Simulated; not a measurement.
# Ni2Bi2As2Se10, a composed functional +U: a self-consistent calculation at fixed positions

Program: an electronic-structure code (development build), plane waves with its own PAW datasets. The cell is a known structure type with other elements put in, then strained and with its atoms displaced. It was generated, and needn't be a real material.

## Input

Lengths are in Å, energies in eV and positions fractional. Keys for the starting density, mixing and convergence are left out.

```yaml
crystal:
  lattice:
    - [8.100971, -0.0078, 0.007629]
    - [-2.982158, 7.685683, 0.001622]
    - [-0.587762, -2.276522, 5.858575]
  atoms:
    - { symbol: Ni, position: [0.356183, 0.739627, 0.858101] }
    - { symbol: Ni, position: [0.616923, 0.269985, 0.175285] }
    - { symbol: Bi, position: [0.248153, 0.971044, 0.374766] }
    - { symbol: Bi, position: [0.775861, 0.035412, 0.588961] }
    - { symbol: As, position: [0.154025, 0.368193, 0.177395] }
    - { symbol: As, position: [0.828924, 0.634224, 0.877801] }
    - { symbol: Se, position: [0.500117, 0.038635, 0.752403] }
    - { symbol: Se, position: [0.500953, 0.95214, 0.22723] }
    - { symbol: Se, position: [0.207896, 0.615359, 0.39439] }
    - { symbol: Se, position: [0.763673, 0.374596, 0.58967] }
    - { symbol: Se, position: [0.245469, 0.427035, 0.888676] }
    - { symbol: Se, position: [0.775556, 0.592886, 0.134956] }
    - { symbol: Se, position: [0.910195, 0.20131, 0.057583] }
    - { symbol: Se, position: [0.071402, 0.808161, 0.913465] }
    - { symbol: Se, position: [0.36498, 0.293953, 0.310208] }
    - { symbol: Se, position: [0.675382, 0.73712, 0.751136] }
kpoints:
  mp_grid: { grid: [3, 3, 3], shift: [0.5, 0.0, 0.0] }
magnetization:
  spin_polarized: false
scf:
  occupations: { method: fermi_dirac, width: 0.0418 }
  lower_state_search: "off"
hamiltonian:
  pseudopotentials: { kind: paw }
  xc: { exchange: { rpbe: 0.66, slater: 0.34 }, correlation: lyp }
  hubbard:
    projectors: all-electron-ortho-atomic
    sites: [{ species: Ni, l: d, u_eff: 5.34 }]
basis:
  ecutwfc: 420
```

## Result

- Free energy: -100049.4430 eV per cell, -6253.0902 eV per atom (its zero depends on the PAW datasets)
- Energy extrapolated to zero smearing: -100049.4200 eV per cell
- Valence electrons: 256
- k-points at the start of the run: 14
- Spin: not polarised

Electrons near each atom are the smooth valence density's integral over a sphere (radii in Å: Ni 1.38, Bi 1.40, As 1.40, Se 1.40). The spheres may overlap, only waves up to 11 Å⁻¹ are summed, and the values aren't ionic charges.

| Atom | Electrons |
|---|---|
| Ni 1 | 17.54 |
| Ni 2 | 17.59 |
| Bi 3 | 12.99 |
| Bi 4 | 12.83 |
| As 5 | 16.09 |
| As 6 | 16.74 |
| Se 7 | 15.11 |
| Se 8 | 15.32 |
| Se 9 | 15.62 |
| Se 10 | 15.26 |
| Se 11 | 15.23 |
| Se 12 | 16.05 |
| Se 13 | 15.87 |
| Se 14 | 15.77 |
| Se 15 | 15.31 |
| Se 16 | 15.58 |

Eigenvalues of the Hubbard occupation matrices (for one spin):

- Ni 1 3d: 0.64 0.90 0.97 0.98 0.98
- Ni 2 3d: 0.70 0.86 0.97 0.97 0.98

Long-wave Fourier components of the smooth valence density, as its integral over the cell times exp(-iG·r), in electrons:

| h k l | d, Å | Re | Im |
|---|---|---|---|
| 1 0 0 | 7.353 | -18.9 | 2.61 |
| 0 1 0 | 7.163 | -10.5 | 1.72 |
| 1 -1 0 | 6.686 | -35.1 | -3.64 |
| 0 0 1 | 5.860 | 33.9 | -5.87 |
| 0 1 -1 | 5.646 | 30.6 | 5.71 |
| 1 0 -1 | 5.193 | 39.3 | -1.06 |
| 1 -1 1 | 4.726 | -4.65 | 4.93 |
| 1 1 0 | 4.319 | -17.5 | 7.45 |
| 1 1 -1 | 4.266 | -16.3 | -8.98 |
| 1 0 1 | 4.147 | -8.14 | 4.52 |
| 1 -1 -1 | 4.146 | 22.6 | -0.42 |
| 2 -1 0 | 4.008 | 54.6 | 11.4 |
| 1 -2 0 | 3.916 | -38.0 | 0.48 |
| 0 1 1 | 3.897 | -60.2 | 16.8 |

This state isn't known to be the ground state.
